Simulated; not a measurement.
# Os2P4, PBEsol: a self-consistent calculation at fixed positions

Program: an electronic-structure code (development build), plane waves with its own PAW datasets. The cell is strained, with displaced atoms. It was generated, and needn't be a real material.

## Input

Lengths are in Å, energies in eV and positions fractional. Keys for the starting density, mixing and convergence are left out.

```yaml
crystal:
  lattice:
    - [5.171579, 0.014373, 0.039498]
    - [0.016604, 5.997684, -0.140564]
    - [0.022561, -0.069498, 2.872441]
  atoms:
    - { symbol: Os, position: [0.064299, 0.986723, 0.996507] }
    - { symbol: Os, position: [0.513478, 0.468625, 0.528553] }
    - { symbol: P, position: [0.134038, 0.396875, 0.958633] }
    - { symbol: P, position: [0.821568, 0.631821, 0.933334] }
    - { symbol: P, position: [0.660111, 0.070951, 0.472749] }
    - { symbol: P, position: [0.318652, 0.87653, 0.553497] }
kpoints:
  mp_grid: { grid: [4, 3, 6], shift: [0.0, 0.5, 0.0] }
magnetization:
  spin_polarized: false
scf:
  occupations: { method: fermi_dirac }
  lower_state_search: "off"
hamiltonian:
  pseudopotentials: { kind: paw }
  xc: pbesol
basis:
  ecutwfc: 420
```

## Result

- Free energy: -25461.4519 eV per cell, -4243.5753 eV per atom (its zero depends on the PAW datasets)
- Energy extrapolated to zero smearing: -25461.4258 eV per cell
- Valence electrons: 52
- k-points at the start of the run: 38
- Spin: not polarised

Electrons near each atom are the smooth valence density's integral over a sphere (radii in Å: Os 1.40, P 1.39). The spheres may overlap, only waves up to 11 Å⁻¹ are summed, and the values aren't ionic charges.

| Atom | Electrons |
|---|---|
| Os 1 | 15.71 |
| Os 2 | 15.15 |
| P 3 | 4.89 |
| P 4 | 5.15 |
| P 5 | 4.75 |
| P 6 | 6.28 |

Long-wave Fourier components of the smooth valence density, as the integral over the cell of the density times exp(-iG·r), in electrons:

| h k l | d, Å | Re | Im |
|---|---|---|---|
| 0 1 0 | 5.992 | 0.76 | -0.03 |
| 1 0 0 | 5.171 | -0.53 | -3.79 |
| 1 1 0 | 3.927 | 17.5 | -2.52 |
| 1 -1 0 | 3.903 | 16.8 | -7.92 |
| 0 2 0 | 2.996 | 18.7 | 5.35 |
| 0 0 1 | 2.870 | 0.07 | 3.16 |
| 0 1 -1 | 2.638 | 12.0 | 3.67 |
| 1 2 0 | 2.599 | 3.69 | -3.59 |
| 1 -2 0 | 2.586 | -4.21 | -0.76 |
| 2 0 0 | 2.586 | 10.6 | -7.28 |
| 0 1 1 | 2.542 | 11.1 | 0.30 |
| 1 0 1 | 2.526 | 16.7 | -4.31 |
| 1 0 -1 | 2.493 | 15.7 | -2.52 |
| 2 1 0 | 2.379 | -3.82 | -5.30 |

This state isn't known to be the ground state.
